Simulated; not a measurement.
# Ag2YIn, r2SCAN: a self-consistent calculation at fixed positions

Program: an electronic-structure code (development build), plane waves with its own PAW datasets. The cell is strained, with displaced atoms. It was generated, and needn't be a real material.

## Input

Lengths are in Å, energies in eV and positions fractional. Keys for the starting density, mixing and convergence are left out.

```yaml
crystal:
  lattice:
    - [-0.098229, 3.466024, 3.518306]
    - [3.444478, -0.084494, 3.504572]
    - [3.441683, 3.449494, -0.081699]
  atoms:
    - { symbol: Ag, position: [0.234572, 0.250271, 0.264904] }
    - { symbol: Ag, position: [0.7296, 0.778029, 0.737679] }
    - { symbol: "Y", position: [0.512548, 0.502879, 0.514555] }
    - { symbol: In, position: [0.992132, 0.988292, 0.968534] }
kpoints:
  mp_grid: { grid: [5, 5, 5], shift: [0.0, 0.0, 0.0] }
magnetization:
  spin_polarized: false
scf:
  occupations: { method: fermi_dirac }
  lower_state_search: "off"
hamiltonian:
  pseudopotentials: { kind: paw }
  xc: r2scan
basis:
  ecutwfc: 500
```

## Result

- Free energy: -24680.8265 eV per cell, -6170.2066 eV per atom (its zero depends on the PAW datasets)
- Energy extrapolated to zero smearing: -24680.8020 eV per cell
- Valence electrons: 62
- k-points at the start of the run: 63
- Spin: not polarised

Electrons near each atom are the smooth valence density's integral over a sphere (radii in Å: Ag 1.40, Y 1.40, In 1.40). The spheres may overlap, only waves up to 11 Å⁻¹ are summed, and the values aren't ionic charges.

| Atom | Electrons |
|---|---|
| Ag 1 | 18.13 |
| Ag 2 | 18.15 |
| Y 3 | 8.84 |
| In 4 | 11.48 |

Long-wave Fourier components of the smooth valence density, as the integral over the cell of the density times exp(-iG·r), in electrons:

| h k l | d, Å | Re | Im |
|---|---|---|---|
| 1 0 0 | 4.108 | 2.03 | 0.98 |
| 0 1 0 | 4.086 | 5.08 | 0.58 |
| 0 0 1 | 4.080 | -0.24 | 2.52 |
| 1 1 1 | 3.956 | 2.58 | 4.23 |
| 1 1 0 | 3.551 | -13.3 | -0.21 |
| 1 0 1 | 3.498 | -13.4 | -1.87 |
| 0 1 1 | 3.490 | -13.5 | 4.33 |
| 1 0 -1 | 2.524 | 32.1 | 1.74 |
| 0 1 -1 | 2.517 | 31.8 | -2.22 |
| 1 -1 0 | 2.508 | 31.5 | 3.93 |
| 2 1 1 | 2.468 | 30.8 | 3.92 |
| 1 2 1 | 2.455 | 30.7 | 0.00 |
| 1 1 2 | 2.435 | 30.0 | 2.09 |
| 1 1 -1 | 2.157 | 4.80 | -0.28 |

This state isn't known to be the ground state.
